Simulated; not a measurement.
# S2Lu2Sn2Sc, PBE: a self-consistent calculation at fixed positions

Program: an electronic-structure code (development build), plane waves with its own PAW datasets. The cell is a crystal's, with a point defect. It was generated, and needn't be a real material.

## Input

Lengths are in Å, energies in eV and positions fractional. Keys for the starting density, mixing and convergence are left out.

```yaml
crystal:
  lattice:
    - [4.61439, 0.035873, -0.087874]
    - [-2.276128, 3.925295, 0.054525]
    - [-2.478346, 1.321727, 9.417143]
  atoms:
    - { symbol: S, position: [0.393942, 0.61982, 0.16588] }
    - { symbol: S, position: [0.595888, 0.404031, 0.823563] }
    - { symbol: Lu, position: [0.501824, 0.502686, 0.500487] }
    - { symbol: Sn, position: [0.163586, 0.829668, 0.50266] }
    - { symbol: Sn, position: [0.830292, 0.181313, 0.496346] }
    - { symbol: Lu, position: [0.975971, 0.976596, 0.998302] }
    - { symbol: Sc, position: [0.303041, 0.711936, 0.779155] }
kpoints:
  mp_grid: { grid: [5, 5, 2], shift: [0.0, 0.0, 0.0] }
magnetization:
  spin_polarized: false
scf:
  occupations: { method: fermi_dirac }
  lower_state_search: "off"
hamiltonian:
  pseudopotentials: { kind: paw }
  xc: pbe
basis:
  ecutwfc: 420
```

## Result

- Free energy: -45452.2522 eV per cell, -6493.1789 eV per atom (its zero depends on the PAW datasets)
- Energy extrapolated to zero smearing: -45452.1449 eV per cell
- Valence electrons: 101
- k-points at the start of the run: 26
- Spin: not polarised

Electrons near each atom are the smooth valence density's integral over a sphere (radii in Å: S 1.32, Lu 1.40, Sn 1.40, Sc 1.40). The spheres may overlap, only waves up to 11 Å⁻¹ are summed, and the values aren't ionic charges.

| Atom | Electrons |
|---|---|
| S 1 | 5.15 |
| S 2 | 5.41 |
| Lu 3 | 23.54 |
| Sn 4 | 12.98 |
| Sn 5 | 12.82 |
| Lu 6 | 22.63 |
| Sc 7 | 9.82 |

Long-wave Fourier components of the smooth valence density, as its integral over the cell times exp(-iG·r), in electrons:

| h k l | d, Å | Re | Im |
|---|---|---|---|
| 0 0 1 | 9.364 | -19.2 | 10.4 |
| 0 0 2 | 4.682 | 50.8 | 2.97 |
| 1 0 0 | 3.951 | 0.90 | -4.16 |
| 1 -1 -1 | 3.934 | 7.96 | 7.02 |
| 0 1 0 | 3.901 | 0.89 | 10.8 |
| 1 0 -1 | 3.886 | 22.0 | 3.53 |
| 0 1 1 | 3.802 | 23.0 | 2.45 |
| 1 -1 0 | 3.771 | 23.3 | 3.97 |
| 1 -1 -2 | 3.499 | 28.4 | -2.46 |
| 1 0 1 | 3.437 | 28.1 | -1.32 |
| 0 1 -1 | 3.430 | 29.3 | 6.05 |
| 1 0 -2 | 3.311 | 14.8 | 9.14 |
| 0 1 2 | 3.236 | 12.8 | -3.47 |
| 1 -1 1 | 3.180 | 10.5 | -3.11 |

This state isn't known to be the ground state.
